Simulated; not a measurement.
# Ir3Tb3Sn3, a composed functional: a self-consistent calculation at fixed positions

Program: an electronic-structure code (development build), plane waves with its own PAW datasets. The cell is a known structure type with other elements put in, then strained and with its atoms displaced. It was generated, and needn't be a real material.

## Input

Lengths are in Å, energies in eV and positions fractional. Keys for the starting density, mixing and convergence are left out.

```yaml
crystal:
  lattice:
    - [7.899874, 0.007681, 0.150604]
    - [-3.943285, 6.718213, -0.046274]
    - [0.075323, 0.016764, 3.921491]
  atoms:
    - { symbol: Ir, position: [0.979176, 0.944992, 0.523095] }
    - { symbol: Tb, position: [0.615593, 0.017153, 0.490211] }
    - { symbol: Tb, position: [0.374421, 0.374083, 0.507583] }
    - { symbol: Tb, position: [0.988441, 0.604036, 0.494149] }
    - { symbol: Sn, position: [0.256789, 0.989204, 0.031676] }
    - { symbol: Sn, position: [0.724844, 0.723719, 0.971164] }
    - { symbol: Sn, position: [0.988695, 0.24458, 0.00036] }
    - { symbol: Ir, position: [0.343651, 0.668774, 0.982891] }
    - { symbol: Ir, position: [0.685274, 0.343477, 0.955951] }
kpoints:
  mp_grid: { grid: [3, 3, 5], shift: [0.5, 0.5, 0.0] }
magnetization:
  spin_polarized: false
scf:
  occupations: { method: fermi_dirac }
  lower_state_search: "off"
hamiltonian:
  pseudopotentials: { kind: paw }
  xc:
    exchange: { pbe: { weight: 1.0, kappa: 0.518, mu: 0.1176 } }
    correlation: pbesol
basis:
  ecutwfc: 420
```

## Result

- Free energy: -82648.7474 eV per cell, -9183.1942 eV per atom (its zero depends on the PAW datasets)
- Energy extrapolated to zero smearing: -82647.5094 eV per cell
- Valence electrons: 150
- k-points at the start of the run: 23
- Spin: not polarised

Electrons near each atom are the smooth valence density's integral over a sphere (radii in Å: Ir 1.40, Tb 1.40, Sn 1.40). The spheres may overlap, only waves up to 11 Å⁻¹ are summed, and the values aren't ionic charges.

| Atom | Electrons |
|---|---|
| Ir 1 | 16.04 |
| Tb 2 | 16.86 |
| Tb 3 | 16.83 |
| Tb 4 | 16.97 |
| Sn 5 | 12.29 |
| Sn 6 | 12.40 |
| Sn 7 | 12.25 |
| Ir 8 | 15.77 |
| Ir 9 | 15.87 |

Long-wave Fourier components of the smooth valence density, as its integral over the cell times exp(-iG·r), in electrons:

| h k l | d, Å | Re | Im |
|---|---|---|---|
| 1 0 0 | 6.813 | 2.79 | 4.51 |
| 1 -1 0 | 6.803 | 0.64 | -3.93 |
| 0 1 0 | 6.722 | 0.63 | 2.93 |
| 2 -1 0 | 3.948 | 8.19 | -16.8 |
| 0 0 1 | 3.919 | -0.15 | 5.65 |
| 1 1 0 | 3.900 | 6.35 | 11.3 |
| 1 -2 0 | 3.894 | 2.65 | 3.75 |
| 1 0 1 | 3.453 | -13.1 | -1.38 |
| 1 -1 1 | 3.439 | -6.84 | 7.38 |
| 2 0 0 | 3.407 | 4.15 | 6.32 |
| 2 -2 0 | 3.401 | 8.62 | -1.76 |
| 0 1 1 | 3.398 | -7.65 | -3.68 |
| 0 1 -1 | 3.373 | -7.75 | 3.57 |
| 0 2 0 | 3.361 | 5.35 | 3.31 |

This state isn't known to be the ground state.
